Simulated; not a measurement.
# Np4, PBE with spin-orbit coupling: a self-consistent calculation at fixed positions

Program: an electronic-structure code (development build), plane waves with its own PAW datasets. The cell matches entry 9008586 of the Crystallography Open Database, at 1.000 times its volume per atom.

## Input

Lengths are in Å, energies in eV and positions fractional. Keys for the starting density, mixing and convergence are left out.

```yaml
crystal:
  lattice:
    - [4.897, 0.0, 0.0]
    - [0.0, 4.897, 0.0]
    - [0.0, 0.0, 3.388]
  atoms:
    - { symbol: Np, position: [0.0, 0.0, 0.0] }
    - { symbol: Np, position: [0.5, 0.5, 0.0] }
    - { symbol: Np, position: [0.0, 0.5, 0.625] }
    - { symbol: Np, position: [0.5, 0.0, 0.375] }
kpoints:
  mp_grid: { grid: [4, 4, 5], shift: [0.0, 0.0, 0.5] }
magnetization:
  noncollinear: true
  spin_orbit: true
scf:
  occupations: { method: fermi_dirac }
hamiltonian:
  pseudopotentials: { kind: paw_fr }
  xc: pbe
basis:
  ecutwfc: 420
```

## Result

- Free energy: -58623.1024 eV per cell, -14655.7756 eV per atom (its zero depends on the PAW datasets)
- Energy extrapolated to zero smearing: -58622.8534 eV per cell
- Valence electrons: 60
- k-points at the start of the run: 18
- Spin: spinor wavefunctions, with every site's spin moment under 0.01 μB

Electrons near each atom are the smooth valence density's integral over a sphere (radii in Å: Np 1.40). The spheres may overlap, only waves up to 11 Å⁻¹ are summed, and the values aren't ionic charges.

| Atom | Electrons |
|---|---|
| Np 1 | 12.72 |
| Np 2 | 12.72 |
| Np 3 | 12.70 |
| Np 4 | 12.70 |

Long-wave Fourier components of the smooth valence density, as the integral over the cell of the density times exp(-iG·r), in electrons:

| h k l | d, Å | Re | Im |
|---|---|---|---|
| 0 0 1 | 3.388 | 4.63 | 0.00 |
| 0 1 1 | 2.786 | 0.00 | -8.31 |
| 0 1 -1 | 2.786 | 0.00 | 8.31 |
| 1 0 1 | 2.786 | 0.00 | 8.31 |
| 1 0 -1 | 2.786 | 0.00 | -8.31 |
| 0 2 0 | 2.449 | 18.0 | 0.00 |
| 2 0 0 | 2.449 | 18.0 | 0.00 |
| 1 1 1 | 2.422 | 14.9 | 0.00 |
| 1 1 -1 | 2.422 | 14.9 | 0.00 |
| 1 -1 1 | 2.422 | 14.9 | 0.00 |
| 1 -1 -1 | 2.422 | 14.9 | 0.00 |
| 0 2 1 | 1.984 | 1.60 | 0.00 |
| 0 2 -1 | 1.984 | 1.60 | 0.00 |
| 2 0 1 | 1.984 | 1.60 | 0.00 |

A later search on this cell and these settings reached a state 1.2 meV per atom lower, so the state above isn't the ground state. An open f shell has many self-consistent states, and a run often ends in a higher one.
